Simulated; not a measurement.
# HoSe, PBE +U: a self-consistent calculation at fixed positions

Program: an electronic-structure code (development build), plane waves with its own PAW datasets. The cell is a known structure type with other elements put in, at an estimated volume. It was generated, and needn't be a real material.

## Input

Lengths are in Å, energies in eV and positions fractional. Keys for the starting density, mixing and convergence are left out.

```yaml
crystal:
  lattice:
    - [0.0, 2.951615, 2.951615]
    - [2.951615, 0.0, 2.951615]
    - [2.951615, 2.951615, 0.0]
  atoms:
    - { symbol: Ho, position: [0.0, 0.0, 0.0] }
    - { symbol: Se, position: [0.5, 0.5, 0.5] }
kpoints:
  mp_grid: { grid: [5, 5, 5], shift: [0.0, 0.0, 0.0] }
magnetization:
  spin_polarized: false
scf:
  occupations: { method: fermi_dirac }
hamiltonian:
  pseudopotentials: { kind: paw }
  xc: pbe
  hubbard:
    projectors: all-electron-ortho-atomic
    sites: [{ species: Ho, l: f, u_eff: 2.99 }]
basis:
  ecutwfc: 420
```

## Result

- Free energy: -16788.2702 eV per cell, -8394.1351 eV per atom (its zero depends on the PAW datasets)
- Energy extrapolated to zero smearing: -16788.2017 eV per cell
- Valence electrons: 37
- k-points at the start of the run: 63 (the crystal's symmetry wasn't imposed)
- Spin: not polarised

Electrons near each atom are the smooth valence density's integral over a sphere (radii in Å: Ho 1.40, Se 1.40). The spheres may overlap, only waves up to 11 Å⁻¹ are summed, and the values aren't ionic charges.

| Atom | Electrons |
|---|---|
| Ho 1 | 18.99 |
| Se 2 | 15.17 |

Eigenvalues of the Hubbard occupation matrices (for one spin):

- Ho 1 4f: 0.01 0.43 0.99 0.99 0.99 1.00 1.00

Long-wave Fourier components of the smooth valence density, as its integral over the cell times exp(-iG·r), in electrons:

| h k l | d, Å | Re | Im |
|---|---|---|---|
| 0 0 1 | 3.408 | 2.93 | 0.00 |
| 0 1 0 | 3.408 | 2.93 | 0.00 |
| 1 0 0 | 3.408 | 2.93 | 0.00 |
| 1 1 1 | 3.408 | 2.93 | 0.00 |
| 0 1 1 | 2.952 | 24.3 | 0.00 |
| 1 0 1 | 2.952 | 24.3 | 0.00 |
| 1 1 0 | 2.952 | 24.3 | 0.00 |
| 0 1 -1 | 2.087 | 18.1 | 0.00 |
| 1 0 -1 | 2.087 | 18.1 | 0.00 |
| 1 1 2 | 2.087 | 18.0 | 0.00 |
| 1 2 1 | 2.087 | 18.1 | 0.00 |
| 1 -1 0 | 2.087 | 18.0 | 0.00 |
| 2 1 1 | 2.087 | 18.1 | 0.00 |
| 0 1 2 | 1.780 | 1.31 | 0.00 |

This state isn't known to be the ground state.
